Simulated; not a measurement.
# Zn2C2O6, r2SCAN0: a self-consistent calculation at fixed positions

Program: an electronic-structure code (development build), plane waves with its own PAW datasets. The cell matches entry 9000099 of the Crystallography Open Database, at 0.997 times its volume per atom.

## Input

Lengths are in Å, energies in eV and positions fractional. Keys for the starting density, mixing and convergence are left out.

```yaml
crystal:
  lattice:
    - [4.647922, 0.0, 0.0]
    - [-2.323961, 4.025226, 0.0]
    - [-2.323961, 1.341742, 5.003079]
  atoms:
    - { symbol: Zn, position: [0.0, 0.0, 0.0] }
    - { symbol: Zn, position: [0.5, 0.5, 0.5] }
    - { symbol: C, position: [0.25, 0.75, 0.75] }
    - { symbol: C, position: [0.75, 0.25, 0.25] }
    - { symbol: O, position: [0.5264, 0.75, 0.75] }
    - { symbol: O, position: [0.25, 0.0264, 0.75] }
    - { symbol: O, position: [0.9736, 0.4736, 0.75] }
    - { symbol: O, position: [0.4736, 0.25, 0.25] }
    - { symbol: O, position: [0.75, 0.9736, 0.25] }
    - { symbol: O, position: [0.0264, 0.5264, 0.25] }
kpoints:
  mp_grid: { grid: [3, 3, 2], shift: [0, 0, 0] }
magnetization:
  spin_polarized: false
scf:
  occupations: { method: cold, width: 0.0868 }
hamiltonian:
  pseudopotentials: { kind: paw }
  xc: r2scan0
basis:
  ecutwfc: 500
```

## Result

The hybrid ran on the mesh above. Its free energy and density were then corrected to a 5×5×4 mesh, by adding the change that an r2SCAN run showed between the two meshes.

- Free energy: -10561.1243 eV per cell, -1056.1124 eV per atom (its zero depends on the PAW datasets)
- Valence electrons: 68
- k-points at the start of the run: 8
- Spin: not polarised

Electrons near each atom are the smooth valence density's integral over a sphere (radii in Å: Zn 1.40, C 1.06, O 0.95). The spheres may overlap, only waves up to 11 Å⁻¹ are summed, and the values aren't ionic charges.

| Atom | Electrons |
|---|---|
| Zn 1 | 11.38 |
| Zn 2 | 11.38 |
| C 3 | 5.92 |
| C 4 | 5.92 |
| O 5 | 6.04 |
| O 6 | 6.04 |
| O 7 | 6.04 |
| O 8 | 6.04 |
| O 9 | 6.04 |
| O 10 | 6.04 |

Long-wave Fourier components of the smooth valence density, as its integral over the cell times exp(-iG·r), in electrons:

| h k l | d, Å | Re | Im |
|---|---|---|---|
| 0 1 1 | 3.547 | 6.97 | 0.00 |
| 1 0 -1 | 3.547 | 6.97 | 0.00 |
| 1 -1 0 | 3.547 | 6.97 | 0.00 |
| 0 1 -1 | 2.745 | 25.2 | 0.00 |
| 1 0 1 | 2.745 | 25.2 | 0.00 |
| 1 -1 -2 | 2.745 | 25.2 | 0.00 |
| 0 0 2 | 2.502 | -11.5 | 0.00 |
| 1 1 0 | 2.324 | 7.90 | 0.00 |
| 1 -2 -1 | 2.324 | 7.90 | 0.00 |
| 2 -1 -1 | 2.324 | 7.90 | 0.00 |
| 1 1 1 | 2.108 | 15.0 | 0.00 |
| 1 1 -1 | 2.108 | -15.0 | 0.00 |
| 1 -2 0 | 2.108 | 15.0 | 0.00 |
| 1 -2 -2 | 2.108 | -15.0 | 0.00 |

This state isn't known to be the ground state.
